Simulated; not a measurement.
# As4Ru2, r2SCAN: a self-consistent calculation at fixed positions

Program: an electronic-structure code (development build), plane waves with its own PAW datasets. The cell is a known structure type with other elements put in, at an estimated volume. It was generated, and needn't be a real material.

## Input

Lengths are in Å, energies in eV and positions fractional. Keys for the starting density, mixing and convergence are left out.

```yaml
crystal:
  lattice:
    - [5.51154451, 0.0, 0.0]
    - [0.0, 6.20235202, 0.0]
    - [0.0, 0.0, 2.97951563]
  atoms:
    - { symbol: As, position: [0.18, 0.36, 0.0] }
    - { symbol: As, position: [0.82, 0.64, 0.0] }
    - { symbol: As, position: [0.68, 0.14, 0.5] }
    - { symbol: As, position: [0.32, 0.86, 0.5] }
    - { symbol: Ru, position: [0.0, 0.0, 0.0] }
    - { symbol: Ru, position: [0.5, 0.5, 0.5] }
kpoints:
  mp_grid: { grid: [3, 3, 6], shift: [0.0, 0.0, 0.0] }
magnetization:
  spin_polarized: false
scf:
  occupations: { method: fermi_dirac, width: 0.1268 }
  lower_state_search: "off"
hamiltonian:
  pseudopotentials: { kind: paw }
  xc: r2scan
basis:
  ecutwfc: 500
```

## Result

- Free energy: -31242.2964 eV per cell, -5207.0494 eV per atom (its zero depends on the PAW datasets)
- Energy extrapolated to zero smearing: -31242.2868 eV per cell
- Valence electrons: 92
- k-points at the start of the run: 16
- Spin: not polarised

Electrons near each atom are the smooth valence density's integral over a sphere (radii in Å: As 1.40, Ru 1.40). The spheres may overlap, only waves up to 11 Å⁻¹ are summed, and the values aren't ionic charges.

| Atom | Electrons |
|---|---|
| As 1 | 14.25 |
| As 2 | 14.25 |
| As 3 | 14.25 |
| As 4 | 14.25 |
| Ru 5 | 15.50 |
| Ru 6 | 15.50 |

Long-wave Fourier components of the smooth valence density, as its integral over the cell times exp(-iG·r), in electrons:

| h k l | d, Å | Re | Im |
|---|---|---|---|
| 1 1 0 | 4.120 | 11.3 | 0.00 |
| 1 -1 0 | 4.120 | 11.3 | 0.00 |
| 0 2 0 | 3.101 | 12.2 | 0.00 |
| 2 0 0 | 2.756 | -6.36 | 0.00 |
| 1 2 0 | 2.703 | 33.0 | 0.00 |
| 1 -2 0 | 2.703 | -33.0 | 0.00 |
| 0 1 1 | 2.686 | -6.33 | 0.00 |
| 0 1 -1 | 2.686 | -6.33 | 0.00 |
| 1 0 1 | 2.621 | 32.6 | 0.00 |
| 1 0 -1 | 2.621 | 32.6 | 0.00 |
| 2 1 0 | 2.518 | -21.0 | 0.00 |
| 2 -1 0 | 2.518 | 21.0 | 0.00 |
| 1 1 1 | 2.414 | -23.8 | 0.00 |
| 1 1 -1 | 2.414 | -23.8 | 0.00 |

This state isn't known to be the ground state.
